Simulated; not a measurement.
# Ni4Si2O8, PBE +U: a self-consistent calculation at fixed positions

Program: an electronic-structure code (development build), plane waves with its own PAW datasets. The cell matches entry 9005829 of the Crystallography Open Database, at 1.040 times its volume per atom.

## Input

Lengths are in Å, energies in eV and positions fractional. Keys for the starting density, mixing and convergence are left out.

```yaml
crystal:
  lattice:
    - [0.0, 4.09641524, 4.09641524]
    - [4.09641524, 0.0, 4.09641524]
    - [4.09641524, 4.09641524, 0.0]
  atoms:
    - { symbol: Ni, position: [0.625, 0.625, 0.625], spin: 2.0 }
    - { symbol: Ni, position: [0.125, 0.625, 0.625], spin: 2.0 }
    - { symbol: Ni, position: [0.625, 0.625, 0.125], spin: 2.0 }
    - { symbol: Ni, position: [0.625, 0.125, 0.625], spin: 2.0 }
    - { symbol: Si, position: [0.0, 0.0, 0.0] }
    - { symbol: Si, position: [0.25, 0.25, 0.25] }
    - { symbol: O, position: [0.368, 0.368, 0.368] }
    - { symbol: O, position: [0.354, 0.882, 0.882] }
    - { symbol: O, position: [0.368, 0.368, 0.896] }
    - { symbol: O, position: [0.882, 0.354, 0.882] }
    - { symbol: O, position: [0.896, 0.368, 0.368] }
    - { symbol: O, position: [0.882, 0.882, 0.882] }
    - { symbol: O, position: [0.368, 0.896, 0.368] }
    - { symbol: O, position: [0.882, 0.882, 0.354] }
kpoints:
  mp_grid: { grid: [4, 4, 4], shift: [0.0, 0.0, 0.0] }
magnetization:
  spin_polarized: true
scf:
  occupations: { method: fermi_dirac }
hamiltonian:
  pseudopotentials: { kind: paw }
  xc: pbe
  hubbard:
    projectors: all-electron-ortho-atomic
    sites: [{ species: Ni, l: d, u_eff: 5.43 }]
basis:
  ecutwfc: 420
```

## Result

- Free energy: -29167.6125 eV per cell, -2083.4009 eV per atom (its zero depends on the PAW datasets)
- Energy extrapolated to zero smearing: -29167.6125 eV per cell
- Valence electrons: 128
- k-points at the start of the run: 8
- Spin: collinear
- Total spin moment of the cell: about 8.0 μB

Electrons near each atom are the smooth valence density's integral over a sphere (radii in Å: Ni 1.38, Si 1.40, O 0.95). The spheres may overlap, only waves up to 11 Å⁻¹ are summed, and the values aren't ionic charges. The spin moments are the program's own, from other spheres that don't overlap.

| Atom | Electrons | Spin moment, μB |
|---|---|---|
| Ni 1 | 17.47 | 1.70 |
| Ni 2 | 17.47 | 1.70 |
| Ni 3 | 17.47 | 1.70 |
| Ni 4 | 17.47 | 1.70 |
| Si 5 | 6.45 | 0.01 |
| Si 6 | 6.45 | 0.01 |
| O 7 | 5.81 | 0.10 |
| O 8 | 5.81 | 0.10 |
| O 9 | 5.81 | 0.10 |
| O 10 | 5.81 | 0.10 |
| O 11 | 5.81 | 0.10 |
| O 12 | 5.81 | 0.10 |
| O 13 | 5.81 | 0.10 |
| O 14 | 5.81 | 0.10 |

Long-wave Fourier components of the smooth valence density, as its integral over the cell times exp(-iG·r), in electrons:

| h k l | d, Å | Re | Im |
|---|---|---|---|
| 0 0 1 | 4.730 | -18.0 | 18.0 |
| 0 1 0 | 4.730 | -18.0 | 18.0 |
| 1 0 0 | 4.730 | -18.0 | 18.0 |
| 1 1 1 | 4.730 | -18.0 | -18.0 |
| 0 1 -1 | 2.897 | 1.79 | 0.00 |
| 1 0 -1 | 2.897 | 1.79 | 0.00 |
| 1 1 2 | 2.897 | 1.79 | 0.00 |
| 1 2 1 | 2.897 | 1.79 | 0.00 |
| 1 -1 0 | 2.897 | 1.79 | 0.00 |
| 2 1 1 | 2.897 | 1.79 | 0.00 |
| 0 1 2 | 2.470 | 18.1 | 18.1 |
| 0 2 1 | 2.470 | 18.1 | 18.1 |
| 1 0 2 | 2.470 | 18.1 | 18.1 |
| 1 1 -1 | 2.470 | 18.1 | -18.1 |

This state isn't known to be the ground state.
